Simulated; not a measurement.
# RhGe2Zr, a composed functional: a self-consistent calculation at fixed positions

Program: an electronic-structure code (development build), plane waves with its own PAW datasets. The cell is a known structure type with other elements put in, then strained and with its atoms displaced. It was generated, and needn't be a real material.

## Input

Lengths are in Å, energies in eV and positions fractional. Keys for the starting density, mixing and convergence are left out.

```yaml
crystal:
  lattice:
    - [0.107035, 2.978714, 3.019312]
    - [3.075223, 0.019692, 3.106655]
    - [3.037546, 3.028379, 0.057369]
  atoms:
    - { symbol: Rh, position: [0.472052, 0.493863, 0.546613] }
    - { symbol: Ge, position: [0.182143, 0.324073, 0.294529] }
    - { symbol: Ge, position: [0.711558, 0.788959, 0.739508] }
    - { symbol: Zr, position: [0.057983, 0.967836, 0.021981] }
kpoints:
  mp_grid: { grid: [5, 5, 5], shift: [0.0, 0.5, 0.0] }
magnetization:
  spin_polarized: false
scf:
  occupations: { method: fermi_dirac }
  lower_state_search: "off"
hamiltonian:
  pseudopotentials: { kind: paw }
  xc: { exchange: r2scan, correlation: pbesol }
basis:
  ecutwfc: 500
```

## Result

- Free energy: -19239.8070 eV per cell, -4809.9517 eV per atom (its zero depends on the PAW datasets)
- Energy extrapolated to zero smearing: -19239.7685 eV per cell
- Valence electrons: 57
- k-points at the start of the run: 63
- Spin: not polarised

Electrons near each atom are the smooth valence density's integral over a sphere (radii in Å: Rh 1.40, Ge 1.40, Zr 1.40). The spheres may overlap, only waves up to 11 Å⁻¹ are summed, and the values aren't ionic charges.

| Atom | Electrons |
|---|---|
| Rh 1 | 16.79 |
| Ge 2 | 13.79 |
| Ge 3 | 13.86 |
| Zr 4 | 10.89 |

Long-wave Fourier components of the smooth valence density, as its integral over the cell times exp(-iG·r), in electrons:

| h k l | d, Å | Re | Im |
|---|---|---|---|
| 1 1 1 | 3.546 | -1.28 | -1.72 |
| 0 1 0 | 3.514 | -7.31 | 1.84 |
| 0 0 1 | 3.458 | -8.12 | 2.88 |
| 1 0 0 | 3.382 | -3.45 | -3.98 |
| 1 1 0 | 3.031 | -2.93 | 1.73 |
| 0 1 1 | 3.000 | -0.25 | 6.09 |
| 1 0 1 | 2.993 | -2.91 | -8.65 |
| 1 2 1 | 2.186 | 24.7 | -7.61 |
| 1 1 2 | 2.144 | 24.3 | -7.63 |
| 0 1 -1 | 2.141 | 25.2 | -0.19 |
| 2 1 1 | 2.119 | 25.0 | 1.65 |
| 1 -1 0 | 2.094 | 21.4 | 8.62 |
| 1 0 -1 | 2.083 | 22.7 | 8.68 |
| 1 2 0 | 1.850 | -1.42 | -2.11 |

This state isn't known to be the ground state.
